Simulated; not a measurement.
# C2H5Cl, a composed functional: a self-consistent calculation at fixed positions

Program: an electronic-structure code (development build), plane waves with its own PAW datasets. The system is an isolated atom, molecule or cluster in a periodic box.

## Input

Lengths are in Å, energies in eV and positions fractional. Keys for the starting density, mixing and convergence are left out.

```yaml
crystal:
  lattice:
    - [10.791636, 0.0, 0.0]
    - [0.0, 10.856103, 0.0]
    - [0.0, 0.0, 11.344457]
  atoms:
    - { symbol: C, position: [0.507805342, 0.51874703, 0.438214284] }
    - { symbol: C, position: [0.499694309, 0.456781236, 0.559577717] }
    - { symbol: H, position: [0.60758945, 0.557779138, 0.44061099] }
    - { symbol: Cl, position: [0.39241055, 0.609919732, 0.414281355] }
    - { symbol: H, position: [0.515099567, 0.436209022, 0.373288178] }
    - { symbol: H, position: [0.42153587, 0.409447626, 0.556430422] }
    - { symbol: H, position: [0.584385983, 0.390080268, 0.569020985] }
    - { symbol: H, position: [0.520631391, 0.509673675, 0.626711822] }
kpoints:
  mp_grid: { grid: [1, 1, 1], shift: [0, 0, 0] }
magnetization:
  spin_polarized: false
scf:
  occupations: { method: fermi_dirac }
hamiltonian:
  pseudopotentials: { kind: paw }
  xc:
    exchange: pbe
    correlation: pbe
    exx: { coeff: 0.125, omega: 0.298 }
basis:
  ecutwfc: 420
```

## Result

- Free energy: -1661.5909 eV per cell, -207.6989 eV per atom (its zero depends on the PAW datasets)
- Valence electrons: 20
- k-points at the start of the run: 1
- Spin: not polarised

Electrons near each atom are the smooth valence density's integral over a sphere (radii in Å: C 1.06, H 0.66, Cl 1.28). The spheres may overlap, only waves up to 11 Å⁻¹ are summed, and the values aren't ionic charges.

| Atom | Electrons |
|---|---|
| C 1 | 4.62 |
| C 2 | 4.80 |
| H 3 | 0.81 |
| Cl 4 | 6.58 |
| H 5 | 0.81 |
| H 6 | 1.02 |
| H 7 | 0.79 |
| H 8 | 1.03 |

Long-wave Fourier components of the smooth valence density, as its integral over the cell times exp(-iG·r), in electrons:

| h k l | d, Å | Re | Im |
|---|---|---|---|
| 0 0 1 | 11.345 | -16.9 | -3.10 |
| 0 1 0 | 10.856 | -16.9 | 2.61 |
| 1 0 0 | 10.792 | -17.2 | -3.22 |
| 0 1 1 | 7.843 | 17.2 | 0.23 |
| 0 1 -1 | 7.843 | 11.4 | -4.33 |
| 1 0 1 | 7.819 | 12.7 | 4.80 |
| 1 0 -1 | 7.819 | 16.4 | 0.37 |
| 1 1 0 | 7.654 | 17.1 | 0.58 |
| 1 -1 0 | 7.654 | 12.3 | 3.82 |
| 1 1 1 | 6.345 | -15.4 | -3.26 |
| 1 1 -1 | 6.345 | -13.4 | 2.24 |
| 1 -1 1 | 6.345 | -7.02 | -3.50 |
| 1 -1 -1 | 6.345 | -14.0 | -2.52 |
| 0 0 2 | 5.672 | 9.51 | 4.42 |

This state isn't known to be the ground state.
